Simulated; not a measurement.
# RbCd4As3, a composed functional: a self-consistent calculation at fixed positions

Program: an electronic-structure code (development build), plane waves with its own PAW datasets. The cell is strained, with displaced atoms. It was generated, and needn't be a real material.

## Input

Lengths are in Å, energies in eV and positions fractional. Keys for the starting density, mixing and convergence are left out.

```yaml
crystal:
  lattice:
    - [4.549765, -0.052729, 0.040969]
    - [-2.320547, 4.037744, -0.023388]
    - [-2.17736, 1.354265, 12.376557]
  atoms:
    - { symbol: Rb, position: [0.499335, 0.449326, 0.517885] }
    - { symbol: Cd, position: [0.034913, 0.003548, 0.268074] }
    - { symbol: Cd, position: [0.844739, 0.992583, 0.765676] }
    - { symbol: Cd, position: [0.198635, 0.665479, 0.91705] }
    - { symbol: Cd, position: [0.713083, 0.353196, 0.118336] }
    - { symbol: As, position: [0.21058, 0.738098, 0.703204] }
    - { symbol: As, position: [0.732222, 0.186295, 0.297719] }
    - { symbol: As, position: [0.074744, 0.009319, 0.984149] }
kpoints:
  mp_grid: { grid: [5, 5, 2], shift: [0.0, 0.0, 0.5] }
magnetization:
  spin_polarized: false
scf:
  occupations: { method: fermi_dirac, width: 0.0791 }
  lower_state_search: "off"
hamiltonian:
  pseudopotentials: { kind: paw }
  xc: { exchange: { slater: 0.52, rpbe: 0.48 }, correlation: pbesol }
basis:
  ecutwfc: 420
```

## Result

- Free energy: -50285.0708 eV per cell, -6285.6339 eV per atom (its zero depends on the PAW datasets)
- Energy extrapolated to zero smearing: -50285.0626 eV per cell
- Valence electrons: 134
- k-points at the start of the run: 25
- Spin: not polarised

Electrons near each atom are the smooth valence density's integral over a sphere (radii in Å: Rb 1.40, Cd 1.40, As 1.40). The spheres may overlap, only waves up to 11 Å⁻¹ are summed, and the values aren't ionic charges.

| Atom | Electrons |
|---|---|
| Rb 1 | 7.45 |
| Cd 2 | 19.08 |
| Cd 3 | 18.76 |
| Cd 4 | 18.90 |
| Cd 5 | 18.84 |
| As 6 | 14.03 |
| As 7 | 14.73 |
| As 8 | 14.16 |

Long-wave Fourier components of the smooth valence density, as its integral over the cell times exp(-iG·r), in electrons:

| h k l | d, Å | Re | Im |
|---|---|---|---|
| 0 0 1 | 12.396 | 28.5 | -0.96 |
| 0 0 2 | 6.198 | -26.8 | 6.32 |
| 0 0 3 | 4.132 | 15.9 | 8.31 |
| 0 1 0 | 3.988 | 24.1 | -0.09 |
| 1 -1 -1 | 3.966 | 10.2 | -2.53 |
| 1 -1 0 | 3.920 | -7.49 | -4.40 |
| 0 1 1 | 3.920 | -35.5 | 1.33 |
| 1 0 0 | 3.903 | 31.7 | 4.85 |
| 1 0 -1 | 3.822 | -7.79 | -8.20 |
| 0 1 -1 | 3.684 | 37.9 | 5.39 |
| 1 -1 -2 | 3.650 | 20.1 | -18.4 |
| 1 0 1 | 3.630 | 38.5 | -2.38 |
| 1 -1 1 | 3.545 | -26.9 | -12.7 |
| 0 1 2 | 3.528 | -41.1 | 16.9 |

This state isn't known to be the ground state.
